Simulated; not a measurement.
# Ru2Zr2, PBEsol: a self-consistent calculation at fixed positions

Program: an electronic-structure code (development build), plane waves with its own PAW datasets. The cell matches entry 1527321 of the Crystallography Open Database, at 0.986 times its volume per atom.

## Input

Lengths are in Å, energies in eV and positions fractional. Keys for the starting density, mixing and convergence are left out.

```yaml
crystal:
  lattice:
    - [3.237343, 3.237343, 0.0]
    - [0.0, 3.237343, 3.237343]
    - [3.237343, 0.0, 3.237343]
  atoms:
    - { symbol: Ru, position: [0.0, 0.0, 0.0] }
    - { symbol: Ru, position: [0.5, 0.5, 0.5] }
    - { symbol: Zr, position: [0.25, 0.25, 0.25] }
    - { symbol: Zr, position: [0.75, 0.75, 0.75] }
kpoints:
  mp_grid: { grid: [5, 5, 5], shift: [0.0, 0.0, 0.0] }
magnetization:
  spin_polarized: true
  magnetic_field: 8.03
scf:
  occupations: { method: fermi_dirac }
hamiltonian:
  pseudopotentials: { kind: paw }
  xc: pbesol
basis:
  ecutwfc: 420
```

## Result

- Free energy: -19892.8363 eV per cell, -4973.2091 eV per atom (its zero depends on the PAW datasets)
- Energy extrapolated to zero smearing: -19892.8112 eV per cell
- Valence electrons: 56
- k-points at the start of the run: 10
- Spin: collinear, with every site's spin moment under 0.01 μB

Electrons near each atom are the smooth valence density's integral over a sphere (radii in Å: Ru 1.40, Zr 1.40). The spheres may overlap, only waves up to 11 Å⁻¹ are summed, and the values aren't ionic charges.

| Atom | Electrons |
|---|---|
| Ru 1 | 15.26 |
| Ru 2 | 15.26 |
| Zr 3 | 10.24 |
| Zr 4 | 10.24 |

Long-wave Fourier components of the smooth valence density, as its integral over the cell times exp(-iG·r), in electrons:

| h k l | d, Å | Re | Im |
|---|---|---|---|
| 0 1 1 | 3.237 | 7.77 | 0.00 |
| 1 0 1 | 3.237 | 7.77 | 0.00 |
| 1 1 0 | 3.237 | 7.77 | 0.00 |
| 0 1 -1 | 2.289 | 22.1 | 0.00 |
| 1 0 -1 | 2.289 | 22.1 | 0.00 |
| 1 1 2 | 2.289 | 22.1 | 0.00 |
| 1 -1 0 | 2.289 | 22.1 | 0.00 |
| 1 2 1 | 2.289 | 22.1 | 0.00 |
| 2 1 1 | 2.289 | 22.1 | 0.00 |
| 0 0 2 | 1.869 | 4.63 | 0.00 |
| 0 2 0 | 1.869 | 4.63 | 0.00 |
| 2 0 0 | 1.869 | 4.63 | 0.00 |
| 2 2 2 | 1.869 | 4.63 | 0.00 |
| 0 2 2 | 1.619 | 11.1 | 0.00 |

This state isn't known to be the ground state.
